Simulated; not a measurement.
# HgTiO3, PBE +U with spin-orbit coupling: a self-consistent calculation at fixed positions

Program: an electronic-structure code (development build), plane waves with its own PAW datasets. The cell is a known structure type with other elements put in, then strained and with its atoms displaced. It was generated, and needn't be a real material.

## Input

Lengths are in Å, energies in eV and positions fractional. Keys for the starting density, mixing and convergence are left out.

```yaml
crystal:
  lattice:
    - [3.95524, -0.025528, -0.009309]
    - [-0.025528, 3.892299, -0.040952]
    - [-0.009309, -0.040952, 3.875887]
  atoms:
    - { symbol: Hg, position: [0.006168, 0.012932, 0.972531] }
    - { symbol: Ti, position: [0.498624, 0.50536, 0.511051], spin: 1, spin_axis: [-0.80939, -0.40159, 0.42851] }
    - { symbol: O, position: [0.988228, 0.010931, 0.496717] }
    - { symbol: O, position: [0.493782, 0.992085, 0.011959] }
    - { symbol: O, position: [0.989214, 0.486668, 0.980262] }
kpoints:
  mp_grid: { grid: [5, 5, 5], shift: [0.5, 0.5, 0.5] }
magnetization:
  noncollinear: true
  spin_orbit: true
scf:
  occupations: { method: fermi_dirac }
hamiltonian:
  pseudopotentials: { kind: paw_fr }
  xc: pbe
  hubbard:
    sites: [{ species: Ti, l: d, u_eff: 5.34 }]
    projectors: all-electron-ortho-atomic
basis:
  ecutwfc: 420
```

## Result

- Free energy: -18045.7701 eV per cell, -3609.1540 eV per atom (its zero depends on the PAW datasets)
- Energy extrapolated to zero smearing: -18045.7574 eV per cell
- Valence electrons: 50
- k-points at the start of the run: 125
- Spin: spinor wavefunctions
- Total spin moment of the cell: about (-1.6, -0.8, 0.8) μB

Electrons near each atom are the smooth valence density's integral over a sphere (radii in Å: Hg 1.40, Ti 1.40, O 0.95). The spheres may overlap, only waves up to 11 Å⁻¹ are summed, and the values aren't ionic charges. The spin moments are the program's own, under a smooth weight round each atom that overlaps its neighbours', so an atom can show some of a neighbour's spin and they needn't add up to the total.

| Atom | Electrons | Spin moment (x, y, z), μB |
|---|---|---|
| Hg 1 | 19.90 | 0.00, 0.00, 0.00 |
| Ti 2 | 10.27 | -1.27, -0.63, 0.67 |
| O 3 | 5.80 | -0.02, -0.01, 0.01 |
| O 4 | 5.73 | -0.02, -0.01, 0.01 |
| O 5 | 5.79 | -0.02, -0.01, 0.01 |

Eigenvalues of the Hubbard occupation matrices (spin and orbital together):

- Ti 2 3d: 0.03 0.03 0.04 0.04 0.04 0.05 0.05 0.05 1.00 1.00

Long-wave Fourier components of the smooth valence density, as the integral over the cell of the density times exp(-iG·r), in electrons:

| h k l | d, Å | Re | Im |
|---|---|---|---|
| 1 0 0 | 3.955 | 11.3 | -0.10 |
| 0 1 0 | 3.891 | 11.2 | -1.41 |
| 0 0 1 | 3.875 | 10.9 | 3.24 |
| 1 -1 0 | 2.792 | 14.0 | 1.49 |
| 0 1 -1 | 2.775 | 13.6 | -1.53 |
| 1 0 -1 | 2.775 | 13.8 | -2.84 |
| 1 0 1 | 2.761 | 13.8 | 1.66 |
| 1 1 0 | 2.756 | 13.9 | -2.54 |
| 0 1 1 | 2.717 | 13.8 | -0.44 |
| 1 -1 1 | 2.278 | -7.14 | 1.48 |
| 1 1 -1 | 2.266 | -7.31 | -3.53 |
| 1 -1 -1 | 2.253 | -6.92 | -1.99 |
| 1 1 1 | 2.227 | -6.74 | -0.07 |
| 2 0 0 | 1.978 | 21.5 | 0.55 |

This state isn't known to be the ground state.
